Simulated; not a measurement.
# La2AgIn, PBE: a self-consistent calculation at fixed positions

Program: an electronic-structure code (development build), plane waves with its own PAW datasets. The cell is a known structure type with other elements put in, then strained and with its atoms displaced. It was generated, and needn't be a real material.

## Input

Lengths are in Å, energies in eV and positions fractional. Keys for the starting density, mixing and convergence are left out.

```yaml
crystal:
  lattice:
    - [0.065038, 3.915074, 3.907885]
    - [3.877067, 0.113554, 3.859369]
    - [3.976855, 3.966346, 0.013766]
  atoms:
    - { symbol: La, position: [0.256176, 0.253446, 0.232406] }
    - { symbol: Ag, position: [0.743272, 0.766573, 0.73415] }
    - { symbol: In, position: [0.004467, 0.019297, 0.990944] }
    - { symbol: La, position: [0.508487, 0.480569, 0.505726] }
kpoints:
  mp_grid: { grid: [4, 4, 4], shift: [0.5, 0.5, 0.0] }
magnetization:
  spin_polarized: false
scf:
  occupations: { method: fermi_dirac }
  lower_state_search: "off"
hamiltonian:
  pseudopotentials: { kind: paw }
  xc: pbe
basis:
  ecutwfc: 420
```

## Result

- Free energy: -25689.0222 eV per cell, -6422.2556 eV per atom (its zero depends on the PAW datasets)
- Energy extrapolated to zero smearing: -25688.9181 eV per cell
- Valence electrons: 54
- k-points at the start of the run: 32
- Spin: not polarised

Electrons near each atom are the smooth valence density's integral over a sphere (radii in Å: La 1.40, Ag 1.40, In 1.40). The spheres may overlap, only waves up to 11 Å⁻¹ are summed, and the values aren't ionic charges.

| Atom | Electrons |
|---|---|
| La 1 | 8.33 |
| Ag 2 | 17.95 |
| In 3 | 11.42 |
| La 4 | 8.29 |

Long-wave Fourier components of the smooth valence density, as its integral over the cell times exp(-iG·r), in electrons:

| h k l | d, Å | Re | Im |
|---|---|---|---|
| 1 1 1 | 4.559 | 3.50 | -10.2 |
| 0 0 1 | 4.538 | 2.48 | 9.81 |
| 1 0 0 | 4.459 | 2.42 | 9.09 |
| 0 1 0 | 4.385 | 4.81 | 6.93 |
| 0 1 1 | 3.892 | -5.59 | -0.54 |
| 1 0 1 | 3.881 | -5.43 | -2.77 |
| 1 1 0 | 3.876 | -5.65 | 0.31 |
| 1 1 2 | 2.808 | 25.9 | 1.94 |
| 2 1 1 | 2.765 | 25.5 | 0.08 |
| 1 0 -1 | 2.759 | 25.5 | -1.83 |
| 1 2 1 | 2.733 | 25.0 | -1.63 |
| 0 1 -1 | 2.720 | 24.7 | -3.50 |
| 1 -1 0 | 2.692 | 24.6 | 1.70 |
| 2 1 2 | 2.377 | 1.88 | 7.41 |

This state isn't known to be the ground state.
